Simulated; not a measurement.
# NH3, r2SCAN: a self-consistent calculation at fixed positions

Program: an electronic-structure code (development build), plane waves with its own PAW datasets. The system is an isolated atom, molecule or cluster in a periodic box.

## Input

Lengths are in Å, energies in eV and positions fractional. Keys for the starting density, mixing and convergence are left out.

```yaml
crystal:
  lattice:
    - [10.135763, 0.0, 0.0]
    - [0.0, 10.782502, 0.0]
    - [0.0, 0.0, 10.971343]
  atoms:
    - { symbol: "N", position: [0.462174391, 0.472316123, 0.518064431] }
    - { symbol: H, position: [0.537825609, 0.434452959, 0.573024925] }
    - { symbol: H, position: [0.473036489, 0.565547041, 0.52704097] }
    - { symbol: H, position: [0.486129939, 0.440653092, 0.426975075] }
kpoints:
  mp_grid: { grid: [1, 1, 1], shift: [0.0, 0.0, 0.0] }
magnetization:
  spin_polarized: false
scf:
  occupations: { method: fixed }
  lower_state_search: "off"
hamiltonian:
  pseudopotentials: { kind: paw }
  xc: r2scan
basis:
  ecutwfc: 500
```

## Result

- Free energy: -433.4920 eV per cell, -108.3730 eV per atom (its zero depends on the PAW datasets)
- Valence electrons: 8
- k-points at the start of the run: 1
- Spin: not polarised

Electrons near each atom are the smooth valence density's integral over a sphere (radii in Å: N 1.02, H 0.66). The spheres may overlap, only waves up to 11 Å⁻¹ are summed, and the values aren't ionic charges.

| Atom | Electrons |
|---|---|
| N 1 | 5.34 |
| H 2 | 0.90 |
| H 3 | 0.96 |
| H 4 | 0.85 |

Long-wave Fourier components of the smooth valence density, as its integral over the cell times exp(-iG·r), in electrons:

| h k l | d, Å | Re | Im |
|---|---|---|---|
| 0 0 1 | 10.971 | -7.53 | 0.75 |
| 0 1 0 | 10.783 | -7.46 | -1.23 |
| 1 0 0 | 10.136 | -7.45 | -1.31 |
| 0 1 1 | 7.690 | 7.12 | 0.43 |
| 0 1 -1 | 7.690 | 6.95 | 1.84 |
| 1 0 1 | 7.445 | 7.11 | 0.57 |
| 1 0 -1 | 7.445 | 6.93 | 1.95 |
| 1 1 0 | 7.385 | 6.80 | 2.38 |
| 1 -1 0 | 7.385 | 7.11 | 0.09 |
| 1 1 1 | 6.127 | -6.57 | -1.58 |
| 1 1 -1 | 6.127 | -6.25 | -2.89 |
| 1 -1 1 | 6.127 | -6.72 | 0.49 |
| 1 -1 -1 | 6.127 | -6.70 | -0.77 |
| 0 0 2 | 5.486 | 6.29 | -1.34 |

This state isn't known to be the ground state.
